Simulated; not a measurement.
# Ti4Sb4, PBE: a self-consistent calculation at fixed positions

Program: an electronic-structure code (development build), plane waves with its own PAW datasets. The cell is a known structure type with other elements put in, at an estimated volume. It was generated, and needn't be a real material.

## Input

Lengths are in Å, energies in eV and positions fractional. Keys for the starting density, mixing and convergence are left out.

```yaml
crystal:
  lattice:
    - [1.795785, 3.11039, 0.0]
    - [-1.795785, 3.11039, 0.0]
    - [0.0, 0.0, 14.05004]
  atoms:
    - { symbol: Ti, position: [0.0, 0.0, 0.0], spin: 1, spin_axis: [0.46043, 0.43193, 0.77553] }
    - { symbol: Ti, position: [0.0, 0.0, 0.5], spin: 1, spin_axis: [0.26309, -0.61472, -0.74358] }
    - { symbol: Ti, position: [0.0, 0.0, 0.25], spin: 1, spin_axis: [-0.82004, -0.04399, 0.57061] }
    - { symbol: Ti, position: [0.0, 0.0, 0.75], spin: 1, spin_axis: [-0.44641, 0.30741, -0.84037] }
    - { symbol: Sb, position: [0.33333, 0.33334, 0.125] }
    - { symbol: Sb, position: [0.33333, 0.33334, 0.625] }
    - { symbol: Sb, position: [0.66666, 0.66667, 0.375] }
    - { symbol: Sb, position: [0.66666, 0.66667, 0.875] }
kpoints:
  mp_grid: { grid: [6, 6, 2], shift: [0.0, 0.0, 0.5] }
magnetization:
  noncollinear: true
  spin_orbit: false
scf:
  occupations: { method: fermi_dirac }
hamiltonian:
  pseudopotentials: { kind: paw }
  xc: pbe
basis:
  ecutwfc: 420
```

## Result

- Free energy: -35939.5566 eV per cell, -4492.4446 eV per atom (its zero depends on the PAW datasets)
- Energy extrapolated to zero smearing: -35939.4031 eV per cell
- Valence electrons: 108
- k-points at the start of the run: 20
- Spin: spinor wavefunctions, with every site's spin moment under 0.01 μB

Electrons near each atom are the smooth valence density's integral over a sphere (radii in Å: Ti 1.40, Sb 1.40). The spheres may overlap, only waves up to 11 Å⁻¹ are summed, and the values aren't ionic charges.

| Atom | Electrons |
|---|---|
| Ti 1 | 11.02 |
| Ti 2 | 11.02 |
| Ti 3 | 11.02 |
| Ti 4 | 11.02 |
| Sb 5 | 13.44 |
| Sb 6 | 13.44 |
| Sb 7 | 13.44 |
| Sb 8 | 13.44 |

Long-wave Fourier components of the smooth valence density, as its integral over the cell times exp(-iG·r), in electrons:

| h k l | d, Å | Re | Im |
|---|---|---|---|
| 0 0 4 | 3.513 | -7.53 | 0.00 |
| 0 1 0 | 3.110 | 11.7 | 0.00 |
| 1 0 0 | 3.110 | 11.7 | 0.00 |
| 1 1 0 | 3.110 | 11.7 | 0.00 |
| 0 1 2 | 2.844 | -29.4 | 0.00 |
| 0 1 -2 | 2.844 | 29.4 | 0.00 |
| 1 0 2 | 2.844 | -29.4 | 0.00 |
| 1 0 -2 | 2.844 | 29.4 | 0.00 |
| 1 1 2 | 2.844 | 29.4 | 0.00 |
| 1 1 -2 | 2.844 | -29.4 | 0.00 |
| 0 1 4 | 2.329 | 36.8 | 0.00 |
| 0 1 -4 | 2.329 | 36.8 | 0.00 |
| 1 0 4 | 2.329 | 36.8 | 0.00 |
| 1 0 -4 | 2.329 | 36.8 | 0.00 |

This state isn't known to be the ground state.
